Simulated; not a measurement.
# Ni2N4, r2SCAN +U: a self-consistent calculation at fixed positions

Program: an electronic-structure code (development build), plane waves with its own PAW datasets. The cell is a known structure type with other elements put in, at an estimated volume. It was generated, and needn't be a real material.

## Input

Lengths are in Å, energies in eV and positions fractional. Keys for the starting density, mixing and convergence are left out.

```yaml
crystal:
  lattice:
    - [4.47724321, 0.0, 0.0]
    - [0.0, 4.47724321, 0.0]
    - [0.0, 0.0, 3.08652429]
  atoms:
    - { symbol: Ni, position: [0.0, 0.0, 0.0] }
    - { symbol: Ni, position: [0.5, 0.5, 0.5] }
    - { symbol: "N", position: [0.31, 0.31, 0.0] }
    - { symbol: "N", position: [0.19, 0.81, 0.5] }
    - { symbol: "N", position: [0.69, 0.69, 0.0] }
    - { symbol: "N", position: [0.81, 0.19, 0.5] }
kpoints:
  mp_grid: { grid: [4, 4, 6], shift: [0.5, 0.5, 0.0] }
magnetization:
  spin_polarized: false
scf:
  occupations: { method: fermi_dirac }
  lower_state_search: "off"
hamiltonian:
  pseudopotentials: { kind: paw }
  xc: r2scan
  hubbard:
    projectors: all-electron-ortho-atomic
    sites: [{ species: Ni, l: d, u_eff: 3.77 }]
basis:
  ecutwfc: 500
```

## Result

- Free energy: -13216.3038 eV per cell, -2202.7173 eV per atom (its zero depends on the PAW datasets)
- Energy extrapolated to zero smearing: -13216.2247 eV per cell
- Valence electrons: 56
- k-points at the start of the run: 12
- Spin: not polarised

Electrons near each atom are the smooth valence density's integral over a sphere (radii in Å: Ni 1.38, N 1.02). The spheres may overlap, only waves up to 11 Å⁻¹ are summed, and the values aren't ionic charges.

| Atom | Electrons |
|---|---|
| Ni 1 | 18.56 |
| Ni 2 | 18.56 |
| N 3 | 4.54 |
| N 4 | 4.54 |
| N 5 | 4.54 |
| N 6 | 4.54 |

Eigenvalues of the Hubbard occupation matrices (for one spin):

- Ni 1 3d: 0.62 0.63 0.95 0.96 0.98
- Ni 2 3d: 0.62 0.63 0.95 0.96 0.98

Long-wave Fourier components of the smooth valence density, as its integral over the cell times exp(-iG·r), in electrons:

| h k l | d, Å | Re | Im |
|---|---|---|---|
| 1 1 0 | 3.166 | 29.4 | 0.00 |
| 1 -1 0 | 3.166 | 29.4 | 0.00 |
| 0 1 1 | 2.541 | 20.6 | 0.00 |
| 0 1 -1 | 2.541 | 20.6 | 0.00 |
| 1 0 1 | 2.541 | 20.6 | 0.00 |
| 1 0 -1 | 2.541 | 20.6 | 0.00 |
| 0 2 0 | 2.239 | 15.9 | 0.00 |
| 2 0 0 | 2.239 | 15.9 | 0.00 |
| 1 1 1 | 2.210 | -7.94 | 0.00 |
| 1 1 -1 | 2.210 | -7.94 | 0.00 |
| 1 -1 1 | 2.210 | 7.94 | 0.00 |
| 1 -1 -1 | 2.210 | 7.94 | 0.00 |
| 1 2 0 | 2.002 | 5.06 | 0.00 |
| 1 -2 0 | 2.002 | -5.06 | 0.00 |

This state isn't known to be the ground state.
